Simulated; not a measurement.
# HoIr3Er2, PBEsol +U: a self-consistent calculation at fixed positions

Program: an electronic-structure code (development build), plane waves with its own PAW datasets. The cell is a known structure type with other elements put in, at an estimated volume. It was generated, and needn't be a real material.

## Input

Lengths are in Å, energies in eV and positions fractional. Keys for the starting density, mixing and convergence are left out.

```yaml
crystal:
  lattice:
    - [6.041854, 0.0, 0.0]
    - [-3.020927, 5.232404, 0.0]
    - [0.0, 0.0, 3.639801]
  atoms:
    - { symbol: Ho, position: [0.0, 0.0, 0.0] }
    - { symbol: Ir, position: [0.5, 0.0, 0.5] }
    - { symbol: Ir, position: [0.5, 0.5, 0.5] }
    - { symbol: Ir, position: [0.0, 0.5, 0.5] }
    - { symbol: Er, position: [0.3333, 0.6667, 0.0] }
    - { symbol: Er, position: [0.6666, 0.3333, 0.0] }
kpoints:
  mp_grid: { grid: [4, 4, 5], shift: [0.0, 0.0, 0.5] }
magnetization:
  spin_polarized: false
scf:
  occupations: { method: methfessel_paxton, width: 0.1646 }
hamiltonian:
  pseudopotentials: { kind: paw }
  xc: pbesol
  hubbard:
    projectors: all-electron-ortho-atomic
    sites:
      - { species: Er, l: f, u_eff: 6.16 }
      - { species: Ho, l: f, u_eff: 5.85 }
basis:
  ecutwfc: 420
```

## Result

- Free energy: -70538.1774 eV per cell, -11756.3629 eV per atom (its zero depends on the PAW datasets)
- Energy extrapolated to zero smearing: -70538.1715 eV per cell
- Valence electrons: 116
- k-points at the start of the run: 42 (the crystal's symmetry wasn't imposed)
- Spin: not polarised

Electrons near each atom are the smooth valence density's integral over a sphere (radii in Å: Ho 1.40, Ir 1.40, Er 1.40). The spheres may overlap, only waves up to 11 Å⁻¹ are summed, and the values aren't ionic charges.

| Atom | Electrons |
|---|---|
| Ho 1 | 18.76 |
| Ir 2 | 16.22 |
| Ir 3 | 16.22 |
| Ir 4 | 16.22 |
| Er 5 | 21.06 |
| Er 6 | 21.06 |

Eigenvalues of the Hubbard occupation matrices (for one spin):

- Ho 1 4f: 0.00 0.28 1.00 1.00 1.00 1.00 1.00
- Er 5 4f: 0.01 0.93 0.95 0.98 0.98 0.98 0.99
- Er 6 4f: 0.01 0.93 0.95 0.98 0.98 0.98 0.99

Long-wave Fourier components of the smooth valence density, as its integral over the cell times exp(-iG·r), in electrons:

| h k l | d, Å | Re | Im |
|---|---|---|---|
| 0 1 0 | 5.232 | -15.4 | 0.00 |
| 1 0 0 | 5.232 | -15.4 | -0.01 |
| 1 -1 0 | 5.232 | -15.4 | -0.01 |
| 0 0 1 | 3.640 | 12.6 | 0.00 |
| 1 1 0 | 3.021 | 32.9 | 0.01 |
| 1 -2 0 | 3.021 | 32.9 | 0.01 |
| 2 -1 0 | 3.021 | 32.9 | 0.02 |
| 0 1 1 | 2.988 | 8.81 | 0.00 |
| 0 1 -1 | 2.988 | 8.81 | 0.00 |
| 1 0 1 | 2.988 | 8.80 | 0.00 |
| 1 0 -1 | 2.988 | 8.80 | 0.00 |
| 1 -1 1 | 2.988 | 8.80 | 0.00 |
| 1 -1 -1 | 2.988 | 8.80 | 0.00 |
| 0 2 0 | 2.616 | 24.6 | 0.00 |

This state isn't known to be the ground state.
